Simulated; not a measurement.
# O, PBE: a self-consistent calculation at fixed positions

Program: an electronic-structure code (development build), plane waves with its own PAW datasets. The system is an isolated atom, molecule or cluster in a periodic box.

## Input

Lengths are in Å, energies in eV and positions fractional. Keys for the starting density, mixing and convergence are left out.

```yaml
crystal:
  lattice:
    - [8.112946, 0.0, 0.0]
    - [0.0, 9.235333, 0.0]
    - [0.0, 0.0, 5.63308]
  atoms:
    - { symbol: O, position: [0.495297, 0.057537, 0.752851] }
kpoints:
  mp_grid: { grid: [1, 1, 1], shift: [0.0, 0.0, 0.0] }
magnetization:
  spin_polarized: false
scf:
  occupations: { method: fermi_dirac }
  lower_state_search: "off"
hamiltonian:
  pseudopotentials: { kind: paw }
  xc: pbe
basis:
  ecutwfc: 420
```

## Result

- Free energy: -560.3319 eV per cell, -560.3319 eV per atom (its zero depends on the PAW datasets)
- Energy extrapolated to zero smearing: -560.1409 eV per cell
- Valence electrons: 6
- k-points at the start of the run: 1
- Spin: not polarised

Electrons near each atom are the smooth valence density's integral over a sphere (radii in Å: O 0.95). The spheres may overlap, only waves up to 11 Å⁻¹ are summed, and the values aren't ionic charges.

| Atom | Electrons |
|---|---|
| O 1 | 5.00 |

Long-wave Fourier components of the smooth valence density, as its integral over the cell times exp(-iG·r), in electrons:

| h k l | d, Å | Re | Im |
|---|---|---|---|
| 0 1 0 | 9.235 | 5.38 | -2.04 |
| 1 0 0 | 8.113 | -5.68 | -0.17 |
| 1 1 0 | 6.095 | -5.16 | 1.78 |
| 1 -1 0 | 6.095 | -5.04 | -2.08 |
| 0 0 1 | 5.633 | 0.10 | 5.38 |
| 0 1 1 | 4.809 | 1.91 | 4.80 |
| 0 1 -1 | 4.809 | -1.74 | -4.87 |
| 1 0 1 | 4.627 | 0.06 | -5.11 |
| 1 0 -1 | 4.627 | -0.24 | 5.11 |
| 0 2 0 | 4.618 | 3.83 | -3.38 |
| 1 1 1 | 4.137 | -1.69 | -4.62 |
| 1 1 -1 | 4.137 | 1.52 | 4.68 |
| 1 -1 1 | 4.137 | 1.79 | -4.58 |
| 1 -1 -1 | 4.137 | -1.96 | 4.51 |

This state isn't known to be the ground state.
